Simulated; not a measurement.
# Hg3Hf, PBE: a self-consistent calculation at fixed positions

Program: an electronic-structure code (development build), plane waves with its own PAW datasets. The cell is a known structure type with other elements put in, then strained and with its atoms displaced. It was generated, and needn't be a real material.

## Input

Lengths are in Å, energies in eV and positions fractional. Keys for the starting density, mixing and convergence are left out.

```yaml
crystal:
  lattice:
    - [4.706009, -0.029115, -0.105901]
    - [-0.029115, 4.571872, -0.049324]
    - [-0.103308, -0.048116, 4.406389]
  atoms:
    - { symbol: Hg, position: [0.983314, 0.538192, 0.537] }
    - { symbol: Hg, position: [0.457204, 0.967085, 0.538946] }
    - { symbol: Hg, position: [0.506116, 0.463259, 0.985372] }
    - { symbol: Hf, position: [0.975978, 0.961476, 0.980081] }
kpoints:
  mp_grid: { grid: [4, 4, 4], shift: [0.0, 0.0, 0.0] }
magnetization:
  spin_polarized: false
scf:
  occupations: { method: fermi_dirac }
  lower_state_search: "off"
hamiltonian:
  pseudopotentials: { kind: paw }
  xc: pbe
basis:
  ecutwfc: 420
```

## Result

- Free energy: -57160.9414 eV per cell, -14290.2353 eV per atom (its zero depends on the PAW datasets)
- Energy extrapolated to zero smearing: -57160.8934 eV per cell
- Valence electrons: 86
- k-points at the start of the run: 36
- Spin: not polarised

Electrons near each atom are the smooth valence density's integral over a sphere (radii in Å: Hg 1.40, Hf 1.40). The spheres may overlap, only waves up to 11 Å⁻¹ are summed, and the values aren't ionic charges.

| Atom | Electrons |
|---|---|
| Hg 1 | 18.65 |
| Hg 2 | 18.61 |
| Hg 3 | 18.58 |
| Hf 4 | 23.70 |

Long-wave Fourier components of the smooth valence density, as its integral over the cell times exp(-iG·r), in electrons:

| h k l | d, Å | Re | Im |
|---|---|---|---|
| 1 0 0 | 4.702 | 5.49 | 1.25 |
| 0 1 0 | 4.571 | 5.12 | 8.56 |
| 0 0 1 | 4.402 | 5.82 | 11.6 |
| 1 -1 0 | 3.299 | 5.11 | -10.7 |
| 1 0 -1 | 3.290 | 3.97 | 4.32 |
| 1 1 0 | 3.256 | 4.78 | 5.24 |
| 0 1 -1 | 3.206 | 6.10 | -5.60 |
| 1 0 1 | 3.142 | 4.20 | 6.17 |
| 0 1 1 | 3.136 | 2.80 | -3.09 |
| 1 1 -1 | 2.679 | 46.2 | 13.9 |
| 1 -1 -1 | 2.661 | 45.9 | 2.13 |
| 1 -1 1 | 2.620 | 48.1 | -2.17 |
| 1 1 1 | 2.560 | 44.0 | 9.19 |
| 2 0 0 | 2.351 | 41.2 | 10.5 |

This state isn't known to be the ground state.
